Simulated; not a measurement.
# Si2Fe2La, PBE: a self-consistent calculation at fixed positions

Program: an electronic-structure code (development build), plane waves with its own PAW datasets. The cell is a known structure type with other elements put in, at an estimated volume. It was generated, and needn't be a real material.

## Input

Lengths are in Å, energies in eV and positions fractional. Keys for the starting density, mixing and convergence are left out.

```yaml
crystal:
  lattice:
    - [0.0, 4.004134, 0.0]
    - [4.004134, 0.0, 0.0]
    - [2.002067, 2.002067, -5.34663]
  atoms:
    - { symbol: Si, position: [0.378, 0.378, 0.244] }
    - { symbol: Si, position: [0.622, 0.622, 0.756] }
    - { symbol: Fe, position: [0.75, 0.25, 0.5] }
    - { symbol: Fe, position: [0.25, 0.75, 0.5] }
    - { symbol: La, position: [0.0, 0.0, 0.0] }
kpoints:
  mp_grid: { grid: [5, 5, 4], shift: [0.0, 0.0, 0.5] }
magnetization:
  spin_polarized: false
scf:
  occupations: { method: fermi_dirac }
  lower_state_search: "off"
hamiltonian:
  pseudopotentials: { kind: paw }
  xc: pbe
basis:
  ecutwfc: 420
```

## Result

- Free energy: -16485.0919 eV per cell, -3297.0184 eV per atom (its zero depends on the PAW datasets)
- Energy extrapolated to zero smearing: -16484.9749 eV per cell
- Valence electrons: 51
- k-points at the start of the run: 30
- Spin: not polarised

Electrons near each atom are the smooth valence density's integral over a sphere (radii in Å: Si 1.40, Fe 1.40, La 1.40). The spheres may overlap, only waves up to 11 Å⁻¹ are summed, and the values aren't ionic charges.

| Atom | Electrons |
|---|---|
| Si 1 | 3.60 |
| Si 2 | 3.60 |
| Fe 3 | 15.77 |
| Fe 4 | 15.77 |
| La 5 | 8.28 |

Long-wave Fourier components of the smooth valence density, as its integral over the cell times exp(-iG·r), in electrons:

| h k l | d, Å | Re | Im |
|---|---|---|---|
| 0 0 1 | 5.347 | -20.7 | 0.00 |
| 0 1 0 | 3.750 | 3.00 | 0.00 |
| 0 1 1 | 3.750 | 3.00 | 0.00 |
| 1 0 0 | 3.750 | 3.00 | 0.00 |
| 1 0 1 | 3.750 | 3.00 | 0.00 |
| 1 1 1 | 2.831 | -16.7 | 0.00 |
| 1 -1 0 | 2.831 | -16.7 | 0.00 |
| 0 0 2 | 2.673 | 22.9 | 0.00 |
| 0 1 2 | 2.662 | 4.15 | 0.00 |
| 0 1 -1 | 2.662 | 4.15 | 0.00 |
| 1 0 2 | 2.662 | 4.15 | 0.00 |
| 1 0 -1 | 2.662 | 4.15 | 0.00 |
| 1 1 0 | 2.502 | 23.0 | 0.00 |
| 1 1 2 | 2.502 | 23.0 | 0.00 |

This state isn't known to be the ground state.
